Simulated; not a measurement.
# CrBe15O16, PBE +U: a self-consistent calculation at fixed positions

Program: an electronic-structure code (development build), plane waves with its own PAW datasets. The cell is a crystal's, with a point defect. It was generated, and needn't be a real material.

## Input

Lengths are in Å, energies in eV and positions fractional. Keys for the starting density, mixing and convergence are left out.

```yaml
crystal:
  lattice:
    - [5.47097724, 0.0, 0.0]
    - [-2.73548862, 4.73800528, 0.0]
    - [0.0, 0.0, 8.83562825]
  atoms:
    - { symbol: Cr, position: [0.166666667, 0.833333333, 0.0], spin: 4.0 }
    - { symbol: Be, position: [0.166666667, 0.833333333, 0.5] }
    - { symbol: Be, position: [0.166666667, 0.333333333, 0.0] }
    - { symbol: Be, position: [0.166666667, 0.333333333, 0.5] }
    - { symbol: Be, position: [0.666666667, 0.833333333, 0.0] }
    - { symbol: Be, position: [0.666666667, 0.833333333, 0.5] }
    - { symbol: Be, position: [0.666666667, 0.333333333, 0.0] }
    - { symbol: Be, position: [0.666666667, 0.333333333, 0.5] }
    - { symbol: Be, position: [0.333333333, 0.666666667, 0.25] }
    - { symbol: Be, position: [0.333333333, 0.666666667, 0.75] }
    - { symbol: Be, position: [0.333333333, 0.166666667, 0.25] }
    - { symbol: Be, position: [0.333333333, 0.166666667, 0.75] }
    - { symbol: Be, position: [0.833333333, 0.666666667, 0.25] }
    - { symbol: Be, position: [0.833333333, 0.666666667, 0.75] }
    - { symbol: Be, position: [0.833333333, 0.166666667, 0.25] }
    - { symbol: Be, position: [0.833333333, 0.166666667, 0.75] }
    - { symbol: O, position: [0.166666667, 0.833333333, 0.1895] }
    - { symbol: O, position: [0.166666667, 0.833333333, 0.6895] }
    - { symbol: O, position: [0.166666667, 0.333333333, 0.1895] }
    - { symbol: O, position: [0.166666667, 0.333333333, 0.6895] }
    - { symbol: O, position: [0.666666667, 0.833333333, 0.1895] }
    - { symbol: O, position: [0.666666667, 0.833333333, 0.6895] }
    - { symbol: O, position: [0.666666667, 0.333333333, 0.1895] }
    - { symbol: O, position: [0.666666667, 0.333333333, 0.6895] }
    - { symbol: O, position: [0.333333333, 0.666666667, 0.4395] }
    - { symbol: O, position: [0.333333333, 0.666666667, 0.9395] }
    - { symbol: O, position: [0.333333333, 0.166666667, 0.4395] }
    - { symbol: O, position: [0.333333333, 0.166666667, 0.9395] }
    - { symbol: O, position: [0.833333333, 0.666666667, 0.4395] }
    - { symbol: O, position: [0.833333333, 0.666666667, 0.9395] }
    - { symbol: O, position: [0.833333333, 0.166666667, 0.4395] }
    - { symbol: O, position: [0.833333333, 0.166666667, 0.9395] }
kpoints:
  mp_grid: { grid: [4, 4, 2], shift: [0.0, 0.0, 0.5] }
magnetization:
  spin_polarized: true
scf:
  occupations: { method: fermi_dirac }
hamiltonian:
  pseudopotentials: { kind: paw }
  xc: pbe
  hubbard:
    projectors: all-electron-ortho-atomic
    sites: [{ species: Cr, l: d, u_eff: 5.65 }]
basis:
  ecutwfc: 420
```

## Result

- Free energy: -13882.8258 eV per cell, -433.8383 eV per atom (its zero depends on the PAW datasets)
- Energy extrapolated to zero smearing: -13882.8258 eV per cell
- Valence electrons: 140
- k-points at the start of the run: 5
- Spin: collinear
- Total spin moment of the cell: about 4.0 μB

Electrons near each atom are the smooth valence density's integral over a sphere (radii in Å: Cr 1.40, Be 1.31, O 0.95). The spheres may overlap, only waves up to 11 Å⁻¹ are summed, and the values aren't ionic charges. The spin moments are the program's own, from other spheres that don't overlap.

| Atom | Electrons | Spin moment, μB |
|---|---|---|
| Cr 1 | 17.05 | 2.38 |
| Be 2 | 4.14 | 0.00 |
| Be 3 | 4.18 | 0.01 |
| Be 4 | 4.15 | 0.00 |
| Be 5 | 4.18 | 0.01 |
| Be 6 | 4.15 | 0.00 |
| Be 7 | 4.18 | 0.01 |
| Be 8 | 4.15 | 0.00 |
| Be 9 | 4.16 | 0.01 |
| Be 10 | 4.16 | 0.00 |
| Be 11 | 4.16 | 0.01 |
| Be 12 | 4.16 | 0.00 |
| Be 13 | 4.16 | 0.01 |
| Be 14 | 4.16 | 0.00 |
| Be 15 | 4.15 | 0.00 |
| Be 16 | 4.15 | 0.00 |
| O 17 | 6.04 | 0.02 |
| O 18 | 5.91 | 0.00 |
| O 19 | 5.91 | 0.00 |
| O 20 | 5.91 | 0.00 |
| O 21 | 5.91 | 0.00 |
| O 22 | 5.91 | 0.00 |
| O 23 | 5.91 | 0.00 |
| O 24 | 5.91 | 0.00 |
| O 25 | 5.91 | 0.00 |
| O 26 | 6.06 | 0.04 |
| O 27 | 5.91 | 0.00 |
| O 28 | 6.06 | 0.04 |
| O 29 | 5.91 | 0.00 |
| O 30 | 6.06 | 0.04 |
| O 31 | 5.91 | 0.00 |
| O 32 | 5.91 | 0.01 |

Eigenvalues of the Hubbard occupation matrices (spin up; spin down):

- Cr 1 3d: 0.24 0.94 0.94 0.98 0.98; 0.09 0.09 0.17 0.17 0.19

Long-wave Fourier components of the smooth valence density, as its integral over the cell times exp(-iG·r), in electrons:

| h k l | d, Å | Re | Im |
|---|---|---|---|
| 0 0 1 | 8.836 | 11.6 | -0.01 |
| 0 1 0 | 4.738 | 5.21 | 9.08 |
| 1 0 0 | 4.738 | 5.21 | -9.08 |
| 1 -1 0 | 4.738 | -5.21 | -9.08 |
| 0 0 2 | 4.418 | 10.4 | 0.02 |
| 0 1 1 | 4.176 | 5.09 | 8.75 |
| 0 1 -1 | 4.176 | 5.02 | 8.85 |
| 1 0 1 | 4.176 | 5.02 | -8.85 |
| 1 0 -1 | 4.176 | 5.09 | -8.75 |
| 1 -1 1 | 4.176 | -5.09 | -8.75 |
| 1 -1 -1 | 4.176 | -5.02 | -8.85 |
| 0 1 2 | 3.231 | 4.65 | 7.96 |
| 0 1 -2 | 3.231 | 4.60 | 8.10 |
| 1 0 2 | 3.231 | 4.60 | -8.10 |

This state isn't known to be the ground state.
